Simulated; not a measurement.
# W2Rh6, a composed functional: a self-consistent calculation at fixed positions

Program: an electronic-structure code (development build), plane waves with its own PAW datasets. The cell matches entry 1523678 of the Crystallography Open Database, at 0.979 times its volume per atom.

## Input

Lengths are in Å, energies in eV and positions fractional. Keys for the starting density, mixing and convergence are left out.

```yaml
crystal:
  lattice:
    - [5.415125, 0.0, 0.0]
    - [-2.707563, 4.689639, 0.0]
    - [0.0, 0.0, 4.319786]
  atoms:
    - { symbol: W, position: [0.3333, 0.6667, 0.25] }
    - { symbol: W, position: [0.6666, 0.3333, 0.75] }
    - { symbol: Rh, position: [0.833, 0.666, 0.25] }
    - { symbol: Rh, position: [0.167, 0.833, 0.75] }
    - { symbol: Rh, position: [0.334, 0.167, 0.25] }
    - { symbol: Rh, position: [0.167, 0.334, 0.75] }
    - { symbol: Rh, position: [0.833, 0.167, 0.25] }
    - { symbol: Rh, position: [0.666, 0.833, 0.75] }
kpoints:
  mp_grid: { grid: [2, 2, 3], shift: [0, 0, 0] }
magnetization:
  spin_polarized: false
scf:
  occupations: { method: fermi_dirac }
hamiltonian:
  pseudopotentials: { kind: paw }
  xc:
    exchange: pbe
    correlation: pbe
    exx: { coeff: 0.457, omega: 0.227 }
basis:
  ecutwfc: 420
```

## Result

The hybrid ran on the mesh above. Its free energy and density were then corrected to a 4×4×4 mesh, by adding the change that a PBE run showed between the two meshes.

- Free energy: -59214.0143 eV per cell, -7401.7518 eV per atom (its zero depends on the PAW datasets)
- Valence electrons: 130
- k-points at the start of the run: 6
- Spin: not polarised

Electrons near each atom are the smooth valence density's integral over a sphere (radii in Å: W 1.40, Rh 1.40). The spheres may overlap, only waves up to 11 Å⁻¹ are summed, and the values aren't ionic charges.

| Atom | Electrons |
|---|---|
| W 1 | 12.43 |
| W 2 | 12.43 |
| Rh 3 | 16.70 |
| Rh 4 | 16.70 |
| Rh 5 | 16.70 |
| Rh 6 | 16.70 |
| Rh 7 | 16.70 |
| Rh 8 | 16.70 |

Long-wave Fourier components of the smooth valence density, as its integral over the cell times exp(-iG·r), in electrons:

| h k l | d, Å | Re | Im |
|---|---|---|---|
| 0 1 0 | 4.690 | 3.29 | 0.00 |
| 1 0 0 | 4.690 | 3.28 | 0.00 |
| 1 -1 0 | 4.690 | 3.28 | 0.00 |
| 0 1 1 | 3.177 | -6.30 | 0.00 |
| 0 1 -1 | 3.177 | 6.30 | 0.00 |
| 1 0 1 | 3.177 | 6.30 | 0.00 |
| 1 0 -1 | 3.177 | -6.30 | 0.00 |
| 1 -1 1 | 3.177 | -6.30 | 0.00 |
| 1 -1 -1 | 3.177 | 6.30 | 0.00 |
| 1 1 0 | 2.708 | -6.85 | 0.00 |
| 1 -2 0 | 2.708 | -6.85 | 0.00 |
| 2 -1 0 | 2.708 | -6.85 | 0.01 |
| 0 2 0 | 2.345 | -29.9 | 0.00 |
| 2 0 0 | 2.345 | -29.9 | 0.00 |

This state isn't known to be the ground state.
